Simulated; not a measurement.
# Sr6Sb7WLi8, r2SCAN: a self-consistent calculation at fixed positions

Program: an electronic-structure code (development build), plane waves with its own PAW datasets. The cell is a crystal's, with a point defect. It was generated, and needn't be a real material.

## Input

Lengths are in Å, energies in eV and positions fractional. Keys for the starting density, mixing and convergence are left out.

```yaml
crystal:
  lattice:
    - [-0.002951, 9.649056, -0.029792]
    - [-0.024461, -0.022894, 7.521594]
    - [7.703507, 2.421316, -3.794076]
  atoms:
    - { symbol: Sr, position: [0.25342, 0.003393, 0.000378] }
    - { symbol: Sr, position: [0.75202, 0.98897, 0.989241] }
    - { symbol: Sb, position: [1.7e-05, 0.307996, 0.997849] }
    - { symbol: Sb, position: [0.496367, 0.309066, 0.000402] }
    - { symbol: Sb, position: [0.00815, 0.701354, 0.01214] }
    - { symbol: Sb, position: [0.503809, 0.685235, 0.006142] }
    - { symbol: Sb, position: [0.141057, 0.218262, 0.424156] }
    - { symbol: Sb, position: [0.641589, 0.208386, 0.420497] }
    - { symbol: W, position: [0.348366, 0.792722, 0.574679] }
    - { symbol: Sb, position: [0.860541, 0.784714, 0.569549] }
    - { symbol: Sr, position: [0.183312, 0.614777, 0.259932] }
    - { symbol: Sr, position: [0.685309, 0.632846, 0.260327] }
    - { symbol: Sr, position: [0.314614, 0.368259, 0.736679] }
    - { symbol: Sr, position: [0.808875, 0.358976, 0.731319] }
    - { symbol: Li, position: [0.41685, 0.37232, 0.36386] }
    - { symbol: Li, position: [0.917967, 0.371304, 0.357543] }
    - { symbol: Li, position: [0.085775, 0.012767, 0.645708] }
    - { symbol: Li, position: [0.581568, 0.007707, 0.641435] }
    - { symbol: Li, position: [0.414231, 0.996408, 0.354199] }
    - { symbol: Li, position: [0.910732, 0.988692, 0.356307] }
    - { symbol: Li, position: [0.089258, 0.624924, 0.640513] }
    - { symbol: Li, position: [0.594001, 0.63398, 0.64004] }
kpoints:
  mp_grid: { grid: [2, 3, 3], shift: [0.0, 0.5, 0.0] }
magnetization:
  spin_polarized: false
scf:
  occupations: { method: fermi_dirac }
  lower_state_search: "off"
hamiltonian:
  pseudopotentials: { kind: paw }
  xc: r2scan
basis:
  ecutwfc: 500
```

## Result

- Free energy: -78875.3210 eV per cell, -3585.2419 eV per atom (its zero depends on the PAW datasets)
- Energy extrapolated to zero smearing: -78875.1216 eV per cell
- Valence electrons: 203
- k-points at the start of the run: 10
- Spin: not polarised

Electrons near each atom are the smooth valence density's integral over a sphere (radii in Å: Sr 1.40, Sb 1.40, W 1.40, Li 1.40). The spheres may overlap, only waves up to 11 Å⁻¹ are summed, and the values aren't ionic charges.

| Atom | Electrons |
|---|---|
| Sr 1 | 8.05 |
| Sr 2 | 8.03 |
| Sb 3 | 13.22 |
| Sb 4 | 13.24 |
| Sb 5 | 13.21 |
| Sb 6 | 13.23 |
| Sb 7 | 13.24 |
| Sb 8 | 13.24 |
| W 9 | 12.21 |
| Sb 10 | 13.26 |
| Sr 11 | 8.05 |
| Sr 12 | 8.03 |
| Sr 13 | 8.03 |
| Sr 14 | 8.02 |
| Li 15 | 2.73 |
| Li 16 | 2.71 |
| Li 17 | 2.71 |
| Li 18 | 2.69 |
| Li 19 | 2.73 |
| Li 20 | 2.71 |
| Li 21 | 2.71 |
| Li 22 | 2.66 |

Long-wave Fourier components of the smooth valence density, as the integral over the cell of the density times exp(-iG·r), in electrons:

| h k l | d, Å | Re | Im |
|---|---|---|---|
| 1 0 0 | 9.209 | 1.23 | -0.27 |
| 0 0 1 | 7.692 | 7.56 | -2.27 |
| 1 0 1 | 7.025 | -1.80 | -1.42 |
| 0 1 -1 | 6.775 | -10.3 | -0.17 |
| 0 1 0 | 6.739 | -9.40 | -1.62 |
| 1 -1 1 | 5.847 | 1.85 | 0.97 |
| 1 1 0 | 5.802 | -1.18 | 2.91 |
| 1 0 -1 | 5.190 | -1.32 | -1.38 |
| 1 1 -1 | 5.136 | 1.46 | -2.31 |
| 1 -1 0 | 5.136 | 2.25 | -0.49 |
| 2 0 0 | 4.604 | 12.8 | -2.99 |
| 2 0 1 | 4.603 | 11.7 | -2.41 |
| 1 -1 2 | 4.288 | -1.17 | -1.65 |
| 1 1 1 | 4.252 | 2.30 | 0.22 |

This state isn't known to be the ground state.
